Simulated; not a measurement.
# Na2Se4Sb2, ωPBEh: a self-consistent calculation at fixed positions

Program: an electronic-structure code (development build), plane waves with its own PAW datasets. The cell is a known structure type with other elements put in, at an estimated volume. It was generated, and needn't be a real material.

## Input

Lengths are in Å, energies in eV and positions fractional. Keys for the starting density, mixing and convergence are left out.

```yaml
crystal:
  lattice:
    - [6.027852, 0.0, 0.0]
    - [-0.007364, 6.024749, 0.0]
    - [-2.813563, -2.819262, 5.838028]
  atoms:
    - { symbol: Na, position: [0.3684, 0.6338, 0.7495] }
    - { symbol: Na, position: [0.6316, 0.3662, 0.2505] }
    - { symbol: Se, position: [0.3091, 0.1319, 0.7399] }
    - { symbol: Se, position: [0.6909, 0.8681, 0.2601] }
    - { symbol: Sb, position: [0.10271, 0.89721, 0.25] }
    - { symbol: Sb, position: [0.89729, 0.10279, 0.75] }
    - { symbol: Se, position: [0.1319, 0.3093, 0.2406] }
    - { symbol: Se, position: [0.8681, 0.6907, 0.7594] }
kpoints:
  mp_grid: { grid: [2, 2, 2], shift: [0, 0, 0] }
magnetization:
  spin_polarized: false
scf:
  occupations: { method: fermi_dirac, width: 0.0566 }
hamiltonian:
  pseudopotentials: { kind: paw }
  xc: wpbeh
basis:
  ecutwfc: 420
```

## Result

The hybrid ran on the mesh above. Its free energy and density were then corrected to a 4×4×3 mesh, by adding the change that a PBE run showed between the two meshes.

- Free energy: -37831.2847 eV per cell, -4728.9106 eV per atom (its zero depends on the PAW datasets)
- Valence electrons: 112
- k-points at the start of the run: 8
- Spin: not polarised

Electrons near each atom are the smooth valence density's integral over a sphere (radii in Å: Na 1.40, Se 1.40, Sb 1.40). The spheres may overlap, only waves up to 11 Å⁻¹ are summed, and the values aren't ionic charges.

| Atom | Electrons |
|---|---|
| Na 1 | 8.24 |
| Na 2 | 8.24 |
| Se 3 | 15.09 |
| Se 4 | 15.09 |
| Sb 5 | 12.99 |
| Sb 6 | 12.99 |
| Se 7 | 15.09 |
| Se 8 | 15.09 |

Long-wave Fourier components of the smooth valence density, as the integral over the cell of the density times exp(-iG·r), in electrons:

| h k l | d, Å | Re | Im |
|---|---|---|---|
| 0 0 1 | 5.838 | -0.18 | 0.00 |
| 1 0 0 | 5.429 | 17.6 | 0.00 |
| 0 1 0 | 5.425 | 17.8 | 0.00 |
| 1 0 -1 | 5.282 | -0.66 | 0.00 |
| 0 1 -1 | 5.281 | 0.82 | 0.00 |
| 1 -1 0 | 4.264 | 27.7 | 0.00 |
| 1 1 -1 | 4.254 | -0.19 | 0.00 |
| 1 1 0 | 3.518 | -10.8 | 0.00 |
| 1 -1 1 | 3.444 | 9.71 | 0.00 |
| 1 -1 -1 | 3.442 | -9.80 | 0.00 |
| 1 1 -2 | 3.363 | 12.3 | 0.00 |
| 1 0 1 | 3.321 | 4.71 | 0.00 |
| 0 1 1 | 3.319 | -4.81 | 0.00 |
| 0 1 -2 | 3.220 | -8.19 | 0.00 |

This state isn't known to be the ground state.
